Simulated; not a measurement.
# Th4As4, PBE with spin-orbit coupling: a self-consistent calculation at fixed positions

Program: an electronic-structure code (development build), plane waves with its own PAW datasets. The cell is strained, with displaced atoms. It was generated, and needn't be a real material.

## Input

Lengths are in Å, energies in eV and positions fractional. Keys for the starting density, mixing and convergence are left out.

```yaml
crystal:
  lattice:
    - [-3.006722, -0.042894, 3.085008]
    - [2.854089, -6.051586, 3.018161]
    - [3.187751, 6.299461, 3.180249]
  atoms:
    - { symbol: Th, position: [0.004619, 0.005267, 0.992981] }
    - { symbol: Th, position: [0.020853, 0.49238, 0.48909] }
    - { symbol: Th, position: [0.508836, 0.994375, 0.52084] }
    - { symbol: Th, position: [0.469538, 0.491124, 0.99147] }
    - { symbol: As, position: [0.032616, 0.281958, 0.772604] }
    - { symbol: As, position: [0.989626, 0.748918, 0.261388] }
    - { symbol: As, position: [0.537053, 0.249166, 0.243637] }
    - { symbol: As, position: [0.543907, 0.733699, 0.738286] }
kpoints:
  mp_grid: { grid: [4, 3, 3], shift: [0.0, 0.0, 0.5] }
magnetization:
  noncollinear: true
  spin_orbit: true
scf:
  occupations: { method: fermi_dirac }
hamiltonian:
  pseudopotentials: { kind: paw_fr }
  xc: pbe
basis:
  ecutwfc: 420
```

## Result

- Free energy: -72662.9633 eV per cell, -9082.8704 eV per atom (its zero depends on the PAW datasets)
- Energy extrapolated to zero smearing: -72662.8709 eV per cell
- Valence electrons: 108
- k-points at the start of the run: 19
- Spin: spinor wavefunctions, with every site's spin moment under 0.01 μB

Electrons near each atom are the smooth valence density's integral over a sphere (radii in Å: Th 1.40, As 1.40). The spheres may overlap, only waves up to 11 Å⁻¹ are summed, and the values aren't ionic charges.

| Atom | Electrons |
|---|---|
| Th 1 | 8.46 |
| Th 2 | 8.48 |
| Th 3 | 8.44 |
| Th 4 | 8.54 |
| As 5 | 14.34 |
| As 6 | 14.20 |
| As 7 | 14.24 |
| As 8 | 14.25 |

Long-wave Fourier components of the smooth valence density, as its integral over the cell times exp(-iG·r), in electrons:

| h k l | d, Å | Re | Im |
|---|---|---|---|
| 0 0 1 | 7.277 | 0.59 | 1.42 |
| 0 1 0 | 6.894 | -4.20 | -0.76 |
| 0 1 -1 | 6.167 | 0.14 | -2.75 |
| 0 1 1 | 4.321 | -0.52 | -6.90 |
| 1 0 0 | 4.306 | 0.58 | 2.52 |
| 0 1 -2 | 3.798 | 0.80 | 1.86 |
| 1 0 1 | 3.722 | 3.77 | -2.65 |
| 1 1 0 | 3.707 | -4.91 | 2.40 |
| 1 0 -1 | 3.689 | -1.38 | 0.00 |
| 0 0 2 | 3.638 | -23.8 | 2.65 |
| 0 2 -1 | 3.633 | 2.15 | -1.95 |
| 1 -1 0 | 3.599 | 2.29 | 1.70 |
| 1 1 -1 | 3.566 | -23.3 | 7.32 |
| 1 -1 1 | 3.496 | -23.9 | 6.86 |

This state isn't known to be the ground state.
